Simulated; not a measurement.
# Zr2Si2Se2, PBE: a self-consistent calculation at fixed positions

Program: an electronic-structure code (development build), plane waves with its own PAW datasets. The cell is a known structure type with other elements put in, then strained and with its atoms displaced. It was generated, and needn't be a real material.

## Input

Lengths are in Å, energies in eV and positions fractional. Keys for the starting density, mixing and convergence are left out.

```yaml
crystal:
  lattice:
    - [3.58323, -0.017903, 0.044565]
    - [-0.017903, 3.587939, -0.016973]
    - [0.102143, -0.038902, 8.206255]
  atoms:
    - { symbol: Zr, position: [0.999068, 0.565671, 0.264694] }
    - { symbol: Zr, position: [0.441567, 0.020819, 0.728311] }
    - { symbol: Si, position: [0.988886, 0.98875, 0.953719] }
    - { symbol: Si, position: [0.510511, 0.52488, 0.979307] }
    - { symbol: Se, position: [0.023977, 0.464017, 0.621394] }
    - { symbol: Se, position: [0.527094, 0.020189, 0.379164] }
kpoints:
  mp_grid: { grid: [5, 5, 3], shift: [0.5, 0.0, 0.0] }
magnetization:
  spin_polarized: false
scf:
  occupations: { method: fermi_dirac }
  lower_state_search: "off"
hamiltonian:
  pseudopotentials: { kind: paw }
  xc: pbe
basis:
  ecutwfc: 420
```

## Result

- Free energy: -20582.0249 eV per cell, -3430.3375 eV per atom (its zero depends on the PAW datasets)
- Energy extrapolated to zero smearing: -20582.0122 eV per cell
- Valence electrons: 64
- k-points at the start of the run: 38
- Spin: not polarised

Electrons near each atom are the smooth valence density's integral over a sphere (radii in Å: Zr 1.40, Si 1.40, Se 1.40). The spheres may overlap, only waves up to 11 Å⁻¹ are summed, and the values aren't ionic charges.

| Atom | Electrons |
|---|---|
| Zr 1 | 10.09 |
| Zr 2 | 10.49 |
| Si 3 | 3.68 |
| Si 4 | 3.56 |
| Se 5 | 15.40 |
| Se 6 | 15.33 |

Long-wave Fourier components of the smooth valence density, as the integral over the cell of the density times exp(-iG·r), in electrons:

| h k l | d, Å | Re | Im |
|---|---|---|---|
| 0 0 1 | 8.204 | -17.6 | 1.43 |
| 0 0 2 | 4.102 | -10.6 | 0.97 |
| 0 1 0 | 3.588 | 0.86 | -1.92 |
| 1 0 0 | 3.582 | 0.43 | -2.10 |
| 1 0 1 | 3.313 | 5.14 | 3.64 |
| 0 1 -1 | 3.298 | -4.76 | 6.11 |
| 0 1 1 | 3.276 | 3.71 | 0.12 |
| 1 0 -1 | 3.253 | -4.75 | -3.08 |
| 0 0 3 | 2.735 | 18.0 | 1.03 |
| 1 0 2 | 2.732 | -4.42 | -15.8 |
| 0 1 -2 | 2.713 | 1.30 | -19.4 |
| 0 1 2 | 2.688 | -2.01 | 16.5 |
| 1 0 -2 | 2.666 | 3.23 | 19.3 |
| 1 -1 0 | 2.547 | -26.0 | -0.21 |

This state isn't known to be the ground state.
